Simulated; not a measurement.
# BiSe2, a composed functional: a self-consistent calculation at fixed positions

Program: an electronic-structure code (development build), plane waves with its own PAW datasets. The cell is a crystal's, with a point defect. It was generated, and needn't be a real material.

## Input

Lengths are in Å, energies in eV and positions fractional. Keys for the starting density, mixing and convergence are left out.

```yaml
crystal:
  lattice:
    - [1.228638, -3.957153, 0.014589]
    - [-0.014861, 2.177736, -3.52297]
    - [5.727587, 3.947945, 0.009162]
  atoms:
    - { symbol: Bi, position: [0.484111, 0.486348, 0.548869] }
    - { symbol: Se, position: [0.265055, 0.809626, 0.739564] }
    - { symbol: Se, position: [0.68467, 0.207003, 0.237611] }
kpoints:
  mp_grid: { grid: [5, 5, 3], shift: [0.5, 0.0, 0.5] }
magnetization:
  spin_polarized: false
scf:
  occupations: { method: fermi_dirac, width: 0.1288 }
  lower_state_search: "off"
hamiltonian:
  pseudopotentials: { kind: paw }
  xc: { exchange: r2scan, correlation: pbe }
basis:
  ecutwfc: 500
```

## Result

- Free energy: -23363.9731 eV per cell, -7787.9910 eV per atom (its zero depends on the PAW datasets)
- Energy extrapolated to zero smearing: -23363.8782 eV per cell
- Valence electrons: 47
- k-points at the start of the run: 38
- Spin: not polarised

Electrons near each atom are the smooth valence density's integral over a sphere (radii in Å: Bi 1.40, Se 1.40). The spheres may overlap, only waves up to 11 Å⁻¹ are summed, and the values aren't ionic charges.

| Atom | Electrons |
|---|---|
| Bi 1 | 12.70 |
| Se 2 | 15.11 |
| Se 3 | 14.76 |

Long-wave Fourier components of the smooth valence density, as its integral over the cell times exp(-iG·r), in electrons:

| h k l | d, Å | Re | Im |
|---|---|---|---|
| 0 0 1 | 6.539 | -11.8 | 3.70 |
| 1 -1 -1 | 3.534 | -10.4 | -3.05 |
| 0 1 0 | 3.517 | -1.42 | -1.11 |
| 1 0 0 | 3.515 | -14.9 | -1.89 |
| 1 -1 0 | 3.379 | -14.0 | -4.73 |
| 1 0 -1 | 3.359 | -14.5 | 1.51 |
| 0 1 1 | 3.351 | -13.6 | -2.31 |
| 0 0 2 | 3.269 | -15.6 | -8.16 |
| 1 -1 -2 | 2.894 | 27.2 | 5.88 |
| 0 1 -1 | 2.894 | 27.0 | 0.36 |
| 1 0 1 | 2.886 | 27.3 | 3.06 |
| 1 -1 1 | 2.655 | -5.21 | 2.29 |
| 1 0 -2 | 2.644 | -0.31 | -4.31 |
| 0 1 2 | 2.635 | -12.2 | 2.77 |

This state isn't known to be the ground state.
